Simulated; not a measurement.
# O6Ti2La2, r2SCAN: a self-consistent calculation at fixed positions

Program: an electronic-structure code (development build), plane waves with its own PAW datasets. The cell is a slab in vacuum. It was generated, and needn't be a real material.

## Input

Lengths are in Å, energies in eV and positions fractional. Keys for the starting density, mixing and convergence are left out.

```yaml
crystal:
  lattice:
    - [3.919393, 0.0, 0.0]
    - [-0.022037, -5.568307, 0.0]
    - [0.0, 0.0, 16.153465]
  atoms:
    - { symbol: O, position: [0.48694, 0.10093, 0.03822], spin: 0.0 }
    - { symbol: O, position: [0.502546, 0.617021, 0.216388], spin: 0.0 }
    - { symbol: O, position: [0.995225, 0.861089, 0.123685], spin: 0.0 }
    - { symbol: O, position: [0.018928, 0.356247, 0.297928], spin: 0.0 }
    - { symbol: O, position: [0.502062, 0.632083, 0.037844], spin: 0.0 }
    - { symbol: O, position: [0.494146, 0.13365, 0.217614], spin: 0.0 }
    - { symbol: Ti, position: [0.496092, 0.875123, 0.122081], spin: 1.0 }
    - { symbol: Ti, position: [0.506726, 0.353179, 0.305798], spin: -1.0 }
    - { symbol: La, position: [0.011146, 0.379948, 0.127599], spin: 0.0 }
    - { symbol: La, position: [0.997867, 0.857452, 0.300343], spin: 0.0 }
kpoints:
  mp_grid: { grid: [5, 3, 1], shift: [0.5, 0.0, 0.0] }
magnetization:
  spin_polarized: true
scf:
  occupations: { method: gaussian, width: 0.0111 }
hamiltonian:
  pseudopotentials: { kind: paw }
  xc: r2scan
basis:
  ecutwfc: 500
```

## Result

- Free energy: -20960.7596 eV per cell, -2096.0760 eV per atom (its zero depends on the PAW datasets)
- Energy extrapolated to zero smearing: -20960.7594 eV per cell
- Valence electrons: 82
- k-points at the start of the run: 8
- Spin: collinear
- Total spin moment of the cell: about -2.7 μB

Electrons near each atom are the smooth valence density's integral over a sphere (radii in Å: O 0.95, Ti 1.40, La 1.40). The spheres may overlap, only waves up to 11 Å⁻¹ are summed, and the values aren't ionic charges. The spin moments are the program's own, from other spheres that don't overlap.

| Atom | Electrons | Spin moment, μB |
|---|---|---|
| O 1 | 5.55 | -0.16 |
| O 2 | 5.71 | -0.07 |
| O 3 | 5.73 | 0.00 |
| O 4 | 5.75 | 0.03 |
| O 5 | 5.52 | -0.22 |
| O 6 | 5.75 | -0.03 |
| Ti 7 | 12.01 | 0.03 |
| Ti 8 | 11.54 | -0.50 |
| La 9 | 8.00 | 0.00 |
| La 10 | 8.10 | -0.26 |

Long-wave Fourier components of the smooth valence density, as its integral over the cell times exp(-iG·r), in electrons:

| h k l | d, Å | Re | Im |
|---|---|---|---|
| 0 0 1 | 16.154 | 25.2 | -60.8 |
| 0 0 2 | 8.077 | -20.6 | -20.1 |
| 0 1 0 | 5.568 | 0.73 | 0.23 |
| 0 0 3 | 5.385 | 5.15 | -1.73 |
| 0 1 1 | 5.264 | 3.97 | 8.65 |
| 0 1 -1 | 5.264 | 8.00 | 6.24 |
| 0 1 2 | 4.584 | 15.6 | -1.83 |
| 0 1 -2 | 4.584 | -5.33 | 14.7 |
| 0 0 4 | 4.038 | -1.60 | -20.4 |
| 1 0 0 | 3.919 | -16.2 | -1.08 |
| 0 1 3 | 3.871 | 2.36 | -15.9 |
| 0 1 -3 | 3.871 | -15.3 | -1.21 |
| 1 0 1 | 3.809 | -11.5 | 7.94 |
| 1 0 -1 | 3.809 | -10.2 | -9.24 |

This state isn't known to be the ground state.
